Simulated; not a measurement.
# Pr2Fe2O2As2, PBE: a self-consistent calculation at fixed positions

Program: an electronic-structure code (development build), plane waves with its own PAW datasets. The cell is strained, with displaced atoms. It was generated, and needn't be a real material.

## Input

Lengths are in Å, energies in eV and positions fractional. Keys for the starting density, mixing and convergence are left out.

```yaml
crystal:
  lattice:
    - [4.04837, 0.001909, 0.001274]
    - [0.001909, 4.060708, -0.008258]
    - [0.002749, -0.017812, 8.660336]
  atoms:
    - { symbol: Pr, position: [0.25244, 0.244062, 0.130306] }
    - { symbol: Pr, position: [0.735061, 0.758657, 0.862376] }
    - { symbol: Fe, position: [0.747046, 0.249727, 0.486393] }
    - { symbol: Fe, position: [0.269076, 0.745612, 0.496376] }
    - { symbol: O, position: [0.703574, 0.25697, 0.987036] }
    - { symbol: O, position: [0.266723, 0.725332, 0.013528] }
    - { symbol: As, position: [0.267197, 0.282427, 0.659777] }
    - { symbol: As, position: [0.736861, 0.77617, 0.332045] }
kpoints:
  mp_grid: { grid: [5, 5, 2], shift: [0.0, 0.5, 0.0] }
magnetization:
  spin_polarized: false
scf:
  occupations: { method: fermi_dirac }
  lower_state_search: "off"
hamiltonian:
  pseudopotentials: { kind: paw }
  xc: pbe
basis:
  ecutwfc: 420
```

## Result

- Free energy: -33684.4080 eV per cell, -4210.5510 eV per atom (its zero depends on the PAW datasets)
- Energy extrapolated to zero smearing: -33683.9197 eV per cell
- Valence electrons: 100
- k-points at the start of the run: 26
- Spin: not polarised

Electrons near each atom are the smooth valence density's integral over a sphere (radii in Å: Pr 1.40, Fe 1.40, O 0.95, As 1.40). The spheres may overlap, only waves up to 11 Å⁻¹ are summed, and the values aren't ionic charges.

| Atom | Electrons |
|---|---|
| Pr 1 | 10.54 |
| Pr 2 | 10.47 |
| Fe 3 | 15.63 |
| Fe 4 | 15.64 |
| O 5 | 5.71 |
| O 6 | 5.71 |
| As 7 | 14.17 |
| As 8 | 14.24 |

Long-wave Fourier components of the smooth valence density, as its integral over the cell times exp(-iG·r), in electrons:

| h k l | d, Å | Re | Im |
|---|---|---|---|
| 0 0 1 | 8.660 | -18.2 | -1.71 |
| 0 0 2 | 4.330 | 23.9 | 2.18 |
| 0 1 0 | 4.061 | -1.11 | 0.01 |
| 1 0 0 | 4.048 | -7.00 | -0.11 |
| 0 1 -1 | 3.682 | -8.34 | 3.50 |
| 0 1 1 | 3.671 | 8.52 | -3.30 |
| 1 0 1 | 3.668 | 9.01 | -0.69 |
| 1 0 -1 | 3.667 | -8.23 | 0.66 |
| 0 1 -2 | 2.968 | 24.1 | -4.71 |
| 1 0 2 | 2.958 | -33.6 | -2.03 |
| 1 0 -2 | 2.956 | 28.8 | -1.24 |
| 0 1 2 | 2.956 | -26.4 | 2.06 |
| 0 0 3 | 2.887 | -2.51 | -2.74 |
| 1 1 0 | 2.868 | 1.36 | 3.99 |

This state isn't known to be the ground state.
